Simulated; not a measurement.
# Ta2Te, PBE: a self-consistent calculation at fixed positions

Program: an electronic-structure code (development build), plane waves with its own PAW datasets. The cell is a known structure type with other elements put in, at an estimated volume. It was generated, and needn't be a real material.

## Input

Lengths are in Å, energies in eV and positions fractional. Keys for the starting density, mixing and convergence are left out.

```yaml
crystal:
  lattice:
    - [3.636606, 0.0, 0.0]
    - [-1.818303, 3.149396, 0.0]
    - [0.0, 0.0, 5.791594]
  atoms:
    - { symbol: Ta, position: [0.3333, 0.6667, 0.25201] }
    - { symbol: Ta, position: [0.6667, 0.3333, 0.74799] }
    - { symbol: Te, position: [0.0, 0.0, 0.0] }
kpoints:
  mp_grid: { grid: [6, 6, 3], shift: [0.0, 0.0, 0.0] }
magnetization:
  spin_polarized: false
scf:
  occupations: { method: fermi_dirac }
  lower_state_search: "off"
hamiltonian:
  pseudopotentials: { kind: paw }
  xc: pbe
basis:
  ecutwfc: 420
```

## Result

- Free energy: -26839.8777 eV per cell, -8946.6259 eV per atom (its zero depends on the PAW datasets)
- Energy extrapolated to zero smearing: -26839.8302 eV per cell
- Valence electrons: 42
- k-points at the start of the run: 34
- Spin: not polarised

Electrons near each atom are the smooth valence density's integral over a sphere (radii in Å: Ta 1.40, Te 1.40). The spheres may overlap, only waves up to 11 Å⁻¹ are summed, and the values aren't ionic charges.

| Atom | Electrons |
|---|---|
| Ta 1 | 11.25 |
| Ta 2 | 11.25 |
| Te 3 | 14.95 |

Long-wave Fourier components of the smooth valence density, as its integral over the cell times exp(-iG·r), in electrons:

| h k l | d, Å | Re | Im |
|---|---|---|---|
| 0 0 1 | 5.792 | 13.2 | 0.00 |
| 0 1 0 | 3.149 | 2.86 | 0.00 |
| 1 0 0 | 3.149 | 2.86 | 0.00 |
| 1 -1 0 | 3.149 | 2.85 | 0.00 |
| 0 0 2 | 2.896 | -3.36 | 0.00 |
| 0 1 1 | 2.767 | 18.9 | 0.00 |
| 0 1 -1 | 2.767 | -1.47 | 0.00 |
| 1 0 1 | 2.767 | -1.47 | 0.00 |
| 1 0 -1 | 2.767 | 18.9 | 0.00 |
| 1 -1 1 | 2.767 | 18.9 | 0.00 |
| 1 -1 -1 | 2.767 | -1.46 | 0.00 |
| 0 1 2 | 2.132 | 10.4 | 0.00 |
| 0 1 -2 | 2.132 | 10.5 | 0.00 |
| 1 0 2 | 2.132 | 10.5 | 0.00 |

This state isn't known to be the ground state.
